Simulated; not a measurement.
# Co2O4, r2SCAN: a self-consistent calculation at fixed positions

Program: an electronic-structure code (development build), plane waves with its own PAW datasets. The cell is a known structure type with other elements put in, at an estimated volume. It was generated, and needn't be a real material.

## Input

Lengths are in Å, energies in eV and positions fractional. Keys for the starting density, mixing and convergence are left out.

```yaml
crystal:
  lattice:
    - [4.44975204, 0.0, 0.0]
    - [0.0, 4.44975204, 0.0]
    - [0.0, 0.0, 2.92505197]
  atoms:
    - { symbol: Co, position: [0.0, 0.0, 0.0], spin: 5.0 }
    - { symbol: Co, position: [0.5, 0.5, 0.5], spin: 5.0 }
    - { symbol: O, position: [0.304, 0.304, 0.0] }
    - { symbol: O, position: [0.696, 0.696, 0.0] }
    - { symbol: O, position: [0.804, 0.196, 0.5] }
    - { symbol: O, position: [0.196, 0.804, 0.5] }
kpoints:
  mp_grid: { grid: [4, 4, 6], shift: [0.5, 0.5, 0.5] }
magnetization:
  spin_polarized: true
scf:
  occupations: { method: gaussian, width: 0.0728 }
hamiltonian:
  pseudopotentials: { kind: paw }
  xc: r2scan
basis:
  ecutwfc: 500
```

## Result

- Free energy: -12533.1199 eV per cell, -2088.8533 eV per atom (its zero depends on the PAW datasets)
- Energy extrapolated to zero smearing: -12533.1174 eV per cell
- Valence electrons: 58
- k-points at the start of the run: 9
- Spin: collinear
- Total spin moment of the cell: about 2.3 μB

Electrons near each atom are the smooth valence density's integral over a sphere (radii in Å: Co 1.39, O 0.95). The spheres may overlap, only waves up to 11 Å⁻¹ are summed, and the values aren't ionic charges. The spin moments are the program's own, from other spheres that don't overlap.

| Atom | Electrons | Spin moment, μB |
|---|---|---|
| Co 1 | 17.60 | 0.69 |
| Co 2 | 17.60 | 0.69 |
| O 3 | 5.61 | 0.20 |
| O 4 | 5.61 | 0.20 |
| O 5 | 5.61 | 0.20 |
| O 6 | 5.61 | 0.20 |

Long-wave Fourier components of the smooth valence density, as the integral over the cell of the density times exp(-iG·r), in electrons:

| h k l | d, Å | Re | Im |
|---|---|---|---|
| 1 1 0 | 3.146 | 27.2 | 0.00 |
| 1 -1 0 | 3.146 | 27.2 | 0.00 |
| 0 1 1 | 2.444 | 17.0 | 0.00 |
| 0 1 -1 | 2.444 | 17.0 | 0.00 |
| 1 0 1 | 2.444 | 17.0 | 0.00 |
| 1 0 -1 | 2.444 | 17.0 | 0.00 |
| 0 2 0 | 2.225 | 10.2 | 0.00 |
| 2 0 0 | 2.225 | 10.2 | 0.00 |
| 1 1 1 | 2.142 | -11.6 | 0.00 |
| 1 1 -1 | 2.142 | -11.6 | 0.00 |
| 1 -1 1 | 2.142 | 11.6 | 0.00 |
| 1 -1 -1 | 2.142 | 11.6 | 0.00 |
| 1 2 0 | 1.990 | 7.06 | 0.00 |
| 1 -2 0 | 1.990 | -7.06 | 0.00 |

This state isn't known to be the ground state.
